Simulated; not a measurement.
# Zr2Se2Ge2B, a composed functional: a self-consistent calculation at fixed positions

Program: an electronic-structure code (development build), plane waves with its own PAW datasets. The cell is a crystal's, with a point defect. It was generated, and needn't be a real material.

## Input

Lengths are in Å, energies in eV and positions fractional. Keys for the starting density, mixing and convergence are left out.

```yaml
crystal:
  lattice:
    - [3.79755, 0.045063, -0.146548]
    - [0.045063, 3.715744, -0.030858]
    - [-0.327064, -0.068869, 8.177482]
  atoms:
    - { symbol: Zr, position: [0.00089, 0.515745, 0.260338] }
    - { symbol: Zr, position: [0.491064, 0.979373, 0.730893] }
    - { symbol: Se, position: [0.990179, 0.509598, 0.621001] }
    - { symbol: Se, position: [0.500536, 0.026667, 0.379298] }
    - { symbol: Ge, position: [0.981225, 0.001088, 0.994928] }
    - { symbol: Ge, position: [0.50909, 0.496017, 0.001674] }
    - { symbol: B, position: [0.054634, 0.529649, 0.870582] }
kpoints:
  mp_grid: { grid: [5, 5, 3], shift: [0.5, 0.0, 0.5] }
magnetization:
  spin_polarized: false
scf:
  occupations: { method: gaussian, width: 0.0987 }
  lower_state_search: "off"
hamiltonian:
  pseudopotentials: { kind: paw }
  xc:
    exchange: { pbe: { weight: 1.0, kappa: 1.186, mu: 0.206 } }
    correlation: pbe
basis:
  ecutwfc: 420
```

## Result

- Free energy: -28031.1035 eV per cell, -4004.4434 eV per atom (its zero depends on the PAW datasets)
- Energy extrapolated to zero smearing: -28031.0946 eV per cell
- Valence electrons: 87
- k-points at the start of the run: 38
- Spin: not polarised

Electrons near each atom are the smooth valence density's integral over a sphere (radii in Å: Zr 1.40, Se 1.40, Ge 1.40, B 1.15). The spheres may overlap, only waves up to 11 Å⁻¹ are summed, and the values aren't ionic charges.

| Atom | Electrons |
|---|---|
| Zr 1 | 10.03 |
| Zr 2 | 10.12 |
| Se 3 | 15.36 |
| Se 4 | 15.18 |
| Ge 5 | 13.54 |
| Ge 6 | 13.54 |
| B 7 | 3.14 |

Long-wave Fourier components of the smooth valence density, as its integral over the cell times exp(-iG·r), in electrons:

| h k l | d, Å | Re | Im |
|---|---|---|---|
| 0 0 1 | 8.158 | 4.38 | 2.17 |
| 0 0 2 | 4.079 | 8.14 | 1.59 |
| 1 0 0 | 3.788 | 1.57 | 1.64 |
| 0 1 0 | 3.715 | -1.86 | 0.39 |
| 1 0 -1 | 3.543 | 1.25 | -3.14 |
| 0 1 -1 | 3.400 | 0.86 | 4.02 |
| 0 1 1 | 3.361 | -3.69 | -2.77 |
| 1 0 1 | 3.337 | 1.65 | 5.25 |
| 1 0 -2 | 2.891 | -1.21 | 19.3 |
| 0 1 -2 | 2.768 | -2.04 | -19.7 |
| 0 1 2 | 2.726 | 2.38 | 16.4 |
| 0 0 3 | 2.719 | 33.2 | 1.57 |
| 1 1 0 | 2.683 | -13.1 | 2.58 |
| 1 0 2 | 2.673 | 0.64 | -14.5 |

This state isn't known to be the ground state.
